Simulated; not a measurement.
# Ba3Ge2Al2, PBE: a self-consistent calculation at fixed positions

Program: an electronic-structure code (development build), plane waves with its own PAW datasets. The cell is a known structure type with other elements put in, then strained and with its atoms displaced. It was generated, and needn't be a real material.

## Input

Lengths are in Å, energies in eV and positions fractional. Keys for the starting density, mixing and convergence are left out.

```yaml
crystal:
  lattice:
    - [0.085097, 0.118671, 5.162427]
    - [4.280555, -0.181524, 0.070409]
    - [1.675222, 9.844806, -2.317472]
  atoms:
    - { symbol: Ba, position: [0.024951, 0.481964, 0.029678] }
    - { symbol: Ge, position: [0.370516, 0.636454, 0.76321] }
    - { symbol: Ge, position: [0.585659, 0.369572, 0.285955] }
    - { symbol: Al, position: [0.397719, 0.090004, 0.857248] }
    - { symbol: Al, position: [0.609022, 0.922593, 0.112842] }
    - { symbol: Ba, position: [0.20379, 0.801198, 0.375082] }
    - { symbol: Ba, position: [0.817279, 0.129522, 0.632968] }
kpoints:
  mp_grid: { grid: [4, 4, 2], shift: [0.5, 0.0, 0.5] }
magnetization:
  spin_polarized: false
scf:
  occupations: { method: fermi_dirac }
  lower_state_search: "off"
hamiltonian:
  pseudopotentials: { kind: paw }
  xc: pbe
basis:
  ecutwfc: 420
```

## Result

- Free energy: -27515.7058 eV per cell, -3930.8151 eV per atom (its zero depends on the PAW datasets)
- Energy extrapolated to zero smearing: -27515.6389 eV per cell
- Valence electrons: 64
- k-points at the start of the run: 16
- Spin: not polarised

Electrons near each atom are the smooth valence density's integral over a sphere (radii in Å: Ba 1.40, Ge 1.40, Al 1.40). The spheres may overlap, only waves up to 11 Å⁻¹ are summed, and the values aren't ionic charges.

| Atom | Electrons |
|---|---|
| Ba 1 | 7.41 |
| Ge 2 | 13.07 |
| Ge 3 | 12.86 |
| Al 4 | 2.27 |
| Al 5 | 1.96 |
| Ba 6 | 7.41 |
| Ba 7 | 7.37 |

Long-wave Fourier components of the smooth valence density, as its integral over the cell times exp(-iG·r), in electrons:

| h k l | d, Å | Re | Im |
|---|---|---|---|
| 0 0 1 | 9.960 | -1.71 | -0.75 |
| 1 0 0 | 5.051 | -10.6 | -3.87 |
| 0 0 2 | 4.980 | -17.6 | 4.98 |
| 1 0 -1 | 4.934 | -4.47 | -3.59 |
| 0 1 0 | 4.248 | -13.0 | 0.83 |
| 1 0 1 | 4.170 | 10.5 | -1.21 |
| 0 1 1 | 4.101 | -15.5 | 3.75 |
| 1 0 -2 | 3.981 | 11.3 | 9.92 |
| 0 1 -1 | 3.738 | 4.14 | -1.38 |
| 0 1 2 | 3.458 | 4.48 | -5.27 |
| 1 1 0 | 3.347 | 22.6 | 3.94 |
| 0 0 3 | 3.320 | 12.7 | -4.93 |
| 1 -1 -1 | 3.231 | 21.5 | 4.68 |
| 1 0 2 | 3.228 | 24.8 | -4.99 |

This state isn't known to be the ground state.
